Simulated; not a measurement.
# Sb4Ce2, a composed functional +U: a self-consistent calculation at fixed positions

Program: an electronic-structure code (development build), plane waves with its own PAW datasets. The cell is a known structure type with other elements put in, then strained and with its atoms displaced. It was generated, and needn't be a real material.

## Input

Lengths are in Å, energies in eV and positions fractional. Keys for the starting density, mixing and convergence are left out.

```yaml
crystal:
  lattice:
    - [0.00634, 4.564774, -0.037249]
    - [4.549412, 0.00634, -0.002914]
    - [2.282729, 2.347579, -7.741739]
  atoms:
    - { symbol: Sb, position: [0.396064, 0.412348, 0.165213] }
    - { symbol: Sb, position: [0.17803, 0.699571, 0.666638] }
    - { symbol: Sb, position: [0.31502, 0.83127, 0.324962] }
    - { symbol: Sb, position: [0.564597, 0.60271, 0.841652] }
    - { symbol: Ce, position: [0.011836, 0.021806, 0.98913], spin: 1.0 }
    - { symbol: Ce, position: [0.758123, 0.272008, 0.504944], spin: -1.0 }
kpoints:
  mp_grid: { grid: [4, 4, 3], shift: [0.5, 0.0, 0.0] }
magnetization:
  spin_polarized: true
scf:
  occupations: { method: fermi_dirac }
hamiltonian:
  pseudopotentials: { kind: paw }
  xc: { exchange: r2scan, correlation: pbesol }
  hubbard:
    sites: [{ species: Ce, l: f, u_eff: 4.66 }]
    projectors: all-electron-ortho-atomic
basis:
  ecutwfc: 500
```

## Result

- Free energy: -39232.6484 eV per cell, -6538.7747 eV per atom (its zero depends on the PAW datasets)
- Energy extrapolated to zero smearing: -39232.5767 eV per cell
- Valence electrons: 84
- k-points at the start of the run: 24
- Spin: collinear
- Total spin moment of the cell: about 0.0 μB

Electrons near each atom are the smooth valence density's integral over a sphere (radii in Å: Sb 1.40, Ce 1.40). The spheres may overlap, only waves up to 11 Å⁻¹ are summed, and the values aren't ionic charges. The spin moments are the program's own, from other spheres that don't overlap.

| Atom | Electrons | Spin moment, μB |
|---|---|---|
| Sb 1 | 13.56 | 0.00 |
| Sb 2 | 13.47 | 0.00 |
| Sb 3 | 13.50 | 0.00 |
| Sb 4 | 13.53 | 0.00 |
| Ce 5 | 9.31 | 1.05 |
| Ce 6 | 9.29 | -1.06 |

Long-wave Fourier components of the smooth valence density, as its integral over the cell times exp(-iG·r), in electrons:

| h k l | d, Å | Re | Im |
|---|---|---|---|
| 0 0 1 | 7.721 | 1.32 | 0.36 |
| 1 0 1 | 4.396 | -14.2 | 8.86 |
| 0 1 1 | 4.365 | -13.5 | -9.88 |
| 0 1 0 | 4.362 | -10.6 | 13.5 |
| 1 0 0 | 4.358 | -11.4 | -16.4 |
| 0 0 2 | 3.860 | -8.33 | 0.28 |
| 1 0 2 | 3.443 | 4.63 | 8.62 |
| 0 1 2 | 3.411 | 1.55 | -8.30 |
| 0 1 -1 | 3.407 | 6.61 | 2.62 |
| 1 0 -1 | 3.388 | 4.76 | -4.96 |
| 1 1 1 | 3.227 | 0.46 | 2.31 |
| 1 -1 0 | 3.218 | -0.17 | 0.84 |
| 1 1 2 | 2.990 | 24.4 | -1.22 |
| 1 -1 1 | 2.981 | 25.6 | 3.30 |

This state isn't known to be the ground state. An open f shell has many self-consistent states, and a run often ends in a higher one.
